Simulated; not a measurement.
# Na4Si2As4, r2SCANh: a self-consistent calculation at fixed positions

Program: an electronic-structure code (development build), plane waves with its own PAW datasets. The cell is a known structure type with other elements put in, at an estimated volume. It was generated, and needn't be a real material.

## Input

Lengths are in Å, energies in eV and positions fractional. Keys for the starting density, mixing and convergence are left out.

```yaml
crystal:
  lattice:
    - [0.0, 0.0, 5.690623]
    - [6.393087, -3.355429, 2.845311]
    - [6.393087, 3.355429, -2.845311]
  atoms:
    - { symbol: Na, position: [0.3356, 0.0173, 0.6885] }
    - { symbol: Na, position: [0.6644, 0.9827, 0.3115] }
    - { symbol: Na, position: [0.1644, 0.6885, 0.0173] }
    - { symbol: Na, position: [0.8356, 0.3115, 0.9827] }
    - { symbol: Si, position: [0.25, 0.5, 0.5] }
    - { symbol: Si, position: [0.75, 0.5, 0.5] }
    - { symbol: As, position: [0.3458, 0.7452, 0.4368] }
    - { symbol: As, position: [0.6542, 0.2548, 0.5632] }
    - { symbol: As, position: [0.1542, 0.4368, 0.7452] }
    - { symbol: As, position: [0.8458, 0.5632, 0.2548] }
kpoints:
  mp_grid: { grid: [3, 2, 2], shift: [0, 0, 0] }
magnetization:
  spin_polarized: false
scf:
  occupations: { method: fermi_dirac, width: 0.1264 }
hamiltonian:
  pseudopotentials: { kind: paw }
  xc: r2scanh
basis:
  ecutwfc: 500
```

## Result

The hybrid ran on the mesh above. Its free energy and density were then corrected to a 4×3×3 mesh, by adding the change that an r2SCAN run showed between the two meshes.

- Free energy: -26689.4865 eV per cell, -2668.9487 eV per atom (its zero depends on the PAW datasets)
- Valence electrons: 104
- k-points at the start of the run: 6
- Spin: not polarised

Electrons near each atom are the smooth valence density's integral over a sphere (radii in Å: Na 1.40, Si 1.40, As 1.40). The spheres may overlap, only waves up to 11 Å⁻¹ are summed, and the values aren't ionic charges.

| Atom | Electrons |
|---|---|
| Na 1 | 8.16 |
| Na 2 | 8.16 |
| Na 3 | 8.16 |
| Na 4 | 8.16 |
| Si 5 | 4.69 |
| Si 6 | 4.69 |
| As 7 | 14.67 |
| As 8 | 14.67 |
| As 9 | 14.67 |
| As 10 | 14.67 |

Long-wave Fourier components of the smooth valence density, as its integral over the cell times exp(-iG·r), in electrons:

| h k l | d, Å | Re | Im |
|---|---|---|---|
| 0 1 1 | 6.393 | 19.8 | 0.00 |
| 0 0 1 | 5.942 | -21.5 | 0.00 |
| 0 1 0 | 5.942 | -21.5 | 0.00 |
| 0 1 2 | 3.598 | -12.8 | 0.00 |
| 0 2 1 | 3.598 | -12.8 | 0.00 |
| 1 0 -2 | 3.591 | -10.7 | 0.00 |
| 1 1 1 | 3.591 | -10.7 | 0.00 |
| 1 -1 -1 | 3.591 | 10.7 | 0.00 |
| 1 2 0 | 3.591 | 10.7 | 0.00 |
| 0 1 -1 | 3.355 | -26.0 | 0.00 |
| 0 2 2 | 3.196 | -48.2 | 0.00 |
| 0 0 2 | 2.971 | -0.56 | 0.00 |
| 0 2 0 | 2.971 | -0.56 | 0.00 |
| 2 1 -1 | 2.845 | 63.7 | 0.00 |

This state isn't known to be the ground state.
